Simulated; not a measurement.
# Cs2PdBr4, r2SCAN +U: a self-consistent calculation at fixed positions

Program: an electronic-structure code (development build), plane waves with its own PAW datasets. The cell is a known structure type with other elements put in, then strained and with its atoms displaced. It was generated, and needn't be a real material.

## Input

Lengths are in Å, energies in eV and positions fractional. Keys for the starting density, mixing and convergence are left out.

```yaml
crystal:
  lattice:
    - [7.752742, -0.034654, -0.031601]
    - [-0.034654, 7.665551, -0.055234]
    - [-0.019939, -0.034851, 4.856392]
  atoms:
    - { symbol: Cs, position: [0.043791, 0.536289, 0.454517] }
    - { symbol: Cs, position: [0.49421, 0.007845, 0.480626] }
    - { symbol: Pd, position: [0.001503, 0.989056, 0.921226] }
    - { symbol: Br, position: [0.210447, 0.212427, 0.969355] }
    - { symbol: Br, position: [0.736773, 0.206533, 0.072954] }
    - { symbol: Br, position: [0.747851, 0.784032, 0.987494] }
    - { symbol: Br, position: [0.263593, 0.77299, 0.0073] }
kpoints:
  mp_grid: { grid: [3, 3, 4], shift: [0.5, 0.0, 0.5] }
magnetization:
  spin_polarized: false
scf:
  occupations: { method: fermi_dirac, width: 0.0258 }
  lower_state_search: "off"
hamiltonian:
  pseudopotentials: { kind: paw }
  xc: r2scan
  hubbard:
    projectors: all-electron-ortho-atomic
    sites: [{ species: Pd, l: d, u_eff: 2.82 }]
basis:
  ecutwfc: 500
```

## Result

- Free energy: -29536.7648 eV per cell, -4219.5378 eV per atom (its zero depends on the PAW datasets)
- Energy extrapolated to zero smearing: -29536.7648 eV per cell
- Valence electrons: 64
- k-points at the start of the run: 18
- Spin: not polarised

Electrons near each atom are the smooth valence density's integral over a sphere (radii in Å: Cs 1.40, Pd 1.40, Br 1.40). The spheres may overlap, only waves up to 11 Å⁻¹ are summed, and the values aren't ionic charges.

| Atom | Electrons |
|---|---|
| Cs 1 | 6.68 |
| Cs 2 | 6.71 |
| Pd 3 | 17.14 |
| Br 4 | 6.18 |
| Br 5 | 6.05 |
| Br 6 | 6.09 |
| Br 7 | 6.08 |

Eigenvalues of the Hubbard occupation matrices (for one spin):

- Pd 3 4d: 0.58 0.99 0.99 0.99 1.00

Long-wave Fourier components of the smooth valence density, as its integral over the cell times exp(-iG·r), in electrons:

| h k l | d, Å | Re | Im |
|---|---|---|---|
| 1 0 0 | 7.752 | 16.8 | -2.16 |
| 0 1 0 | 7.665 | 22.2 | 2.63 |
| 1 -1 0 | 5.475 | 3.03 | 0.52 |
| 1 1 0 | 5.426 | 4.14 | 3.13 |
| 0 0 1 | 4.856 | 21.8 | 3.76 |
| 1 0 -1 | 4.131 | 11.1 | -5.17 |
| 0 1 -1 | 4.129 | 17.0 | -6.35 |
| 1 0 1 | 4.100 | 14.8 | 7.30 |
| 0 1 1 | 4.075 | 14.1 | 7.68 |
| 2 0 0 | 3.876 | 5.84 | -4.40 |
| 0 2 0 | 3.832 | 6.94 | -1.68 |
| 1 1 -1 | 3.648 | 18.0 | -6.98 |
| 1 -1 1 | 3.641 | 20.6 | 11.4 |
| 1 -1 -1 | 3.625 | 19.0 | -10.2 |

This state isn't known to be the ground state.
